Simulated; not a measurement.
# Zr2Si2O8, a composed functional: a self-consistent calculation at fixed positions

Program: an electronic-structure code (development build), plane waves with its own PAW datasets. The cell matches entry 5000119 of the Crystallography Open Database, at 0.968 times its volume per atom.

## Input

Lengths are in Å, energies in eV and positions fractional. Keys for the starting density, mixing and convergence are left out.

```yaml
crystal:
  lattice:
    - [-3.26798527, 3.26798527, 2.95884485]
    - [3.26798527, -3.26798527, 2.95884485]
    - [3.26798527, 3.26798527, -2.95884485]
  atoms:
    - { symbol: Zr, position: [0.875, 0.125, 0.75] }
    - { symbol: Zr, position: [0.125, 0.875, 0.25] }
    - { symbol: Si, position: [0.375, 0.625, 0.75] }
    - { symbol: Si, position: [0.625, 0.375, 0.25] }
    - { symbol: O, position: [0.2614, 0.1953, 0.0661] }
    - { symbol: O, position: [0.1953, 0.6292, 0.9339] }
    - { symbol: O, position: [0.6292, 0.1953, 0.4339] }
    - { symbol: O, position: [0.1953, 0.2614, 0.5661] }
    - { symbol: O, position: [0.7386, 0.8047, 0.9339] }
    - { symbol: O, position: [0.8047, 0.7386, 0.4339] }
    - { symbol: O, position: [0.3708, 0.8047, 0.5661] }
    - { symbol: O, position: [0.8047, 0.3708, 0.0661] }
kpoints:
  mp_grid: { grid: [4, 4, 4], shift: [0.0, 0.0, 0.0] }
magnetization:
  spin_polarized: false
scf:
  occupations: { method: fermi_dirac }
  lower_state_search: "off"
hamiltonian:
  pseudopotentials: { kind: paw }
  xc:
    exchange: { pbe: { weight: 1.0, kappa: 0.82, mu: 0.1438 } }
    correlation: pbe
basis:
  ecutwfc: 420
```

## Result

- Free energy: -14024.2443 eV per cell, -1168.6870 eV per atom (its zero depends on the PAW datasets)
- Energy extrapolated to zero smearing: -14024.2443 eV per cell
- Valence electrons: 80
- k-points at the start of the run: 13
- Spin: not polarised

Electrons near each atom are the smooth valence density's integral over a sphere (radii in Å: Zr 1.40, Si 1.40, O 0.95). The spheres may overlap, only waves up to 11 Å⁻¹ are summed, and the values aren't ionic charges.

| Atom | Electrons |
|---|---|
| Zr 1 | 10.31 |
| Zr 2 | 10.31 |
| Si 3 | 7.74 |
| Si 4 | 7.74 |
| O 5 | 5.90 |
| O 6 | 5.90 |
| O 7 | 5.90 |
| O 8 | 5.90 |
| O 9 | 5.90 |
| O 10 | 5.90 |
| O 11 | 5.90 |
| O 12 | 5.90 |

Long-wave Fourier components of the smooth valence density, as its integral over the cell times exp(-iG·r), in electrons:

| h k l | d, Å | Re | Im |
|---|---|---|---|
| 0 1 0 | 4.387 | 7.74 | 0.00 |
| 0 1 -1 | 4.387 | -7.74 | 0.00 |
| 1 0 0 | 4.387 | 7.74 | 0.00 |
| 1 0 -1 | 4.387 | 7.74 | 0.00 |
| 1 -1 1 | 3.268 | -21.2 | 0.00 |
| 1 -1 -1 | 3.268 | 21.2 | 0.00 |
| 0 1 1 | 2.621 | -3.84 | 0.00 |
| 0 1 -2 | 2.621 | 3.84 | 0.00 |
| 1 0 1 | 2.621 | 3.84 | 0.00 |
| 1 0 -2 | 2.621 | 3.84 | 0.00 |
| 2 -1 0 | 2.621 | 3.84 | 0.00 |
| 2 -1 -1 | 2.621 | -3.84 | 0.00 |
| 1 -2 0 | 2.621 | 3.84 | 0.00 |
| 1 -2 1 | 2.621 | 3.84 | 0.00 |

This state isn't known to be the ground state.
